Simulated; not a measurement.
# HAl, a composed functional: a self-consistent calculation at fixed positions

Program: an electronic-structure code (development build), plane waves with its own PAW datasets. The system is an isolated atom, molecule or cluster in a periodic box.

## Input

Lengths are in Å, energies in eV and positions fractional. Keys for the starting density, mixing and convergence are left out.

```yaml
crystal:
  lattice:
    - [8.424789, 0.0, 0.0]
    - [0.0, 8.683618, 0.0]
    - [0.0, 0.0, 7.573476]
  atoms:
    - { symbol: H, position: [0.449554046, 0.577689141, 0.502543405], spin: 1.0 }
    - { symbol: Al, position: [0.550445954, 0.422310859, 0.497456595], spin: 1.0 }
kpoints:
  mp_grid: { grid: [1, 1, 1], shift: [0.0, 0.0, 0.0] }
magnetization:
  spin_polarized: true
scf:
  occupations: { method: gaussian, width: 0.0387 }
hamiltonian:
  pseudopotentials: { kind: paw }
  xc:
    exchange: { pbe: { weight: 1.0, kappa: 0.611, mu: 0.1718 } }
    correlation: pbesol
basis:
  ecutwfc: 420
```

## Result

- Free energy: -544.0694 eV per cell, -272.0347 eV per atom (its zero depends on the PAW datasets)
- Energy extrapolated to zero smearing: -544.0694 eV per cell
- Valence electrons: 4
- k-points at the start of the run: 1
- Spin: collinear, with every site's spin moment under 0.01 μB

Electrons near each atom are the smooth valence density's integral over a sphere (radii in Å: H 0.66, Al 1.40). The spheres may overlap, only waves up to 11 Å⁻¹ are summed, and the values aren't ionic charges.

| Atom | Electrons |
|---|---|
| H 1 | 0.70 |
| Al 2 | 1.80 |

Long-wave Fourier components of the smooth valence density, as its integral over the cell times exp(-iG·r), in electrons:

| h k l | d, Å | Re | Im |
|---|---|---|---|
| 0 1 0 | 8.684 | -2.86 | -0.66 |
| 1 0 0 | 8.425 | -3.18 | 0.45 |
| 0 0 1 | 7.574 | -3.31 | -0.02 |
| 1 1 0 | 6.047 | 2.94 | 0.18 |
| 1 -1 0 | 6.047 | 1.68 | -0.58 |
| 0 1 1 | 5.708 | 2.38 | 0.43 |
| 0 1 -1 | 5.708 | 2.44 | 0.41 |
| 1 0 1 | 5.632 | 2.68 | -0.28 |
| 1 0 -1 | 5.632 | 2.64 | -0.30 |
| 1 1 1 | 4.725 | -2.46 | -0.12 |
| 1 1 -1 | 4.725 | -2.48 | -0.10 |
| 1 -1 1 | 4.725 | -1.51 | 0.33 |
| 1 -1 -1 | 4.725 | -1.43 | 0.33 |
| 0 2 0 | 4.342 | 0.97 | 0.20 |

This state isn't known to be the ground state.
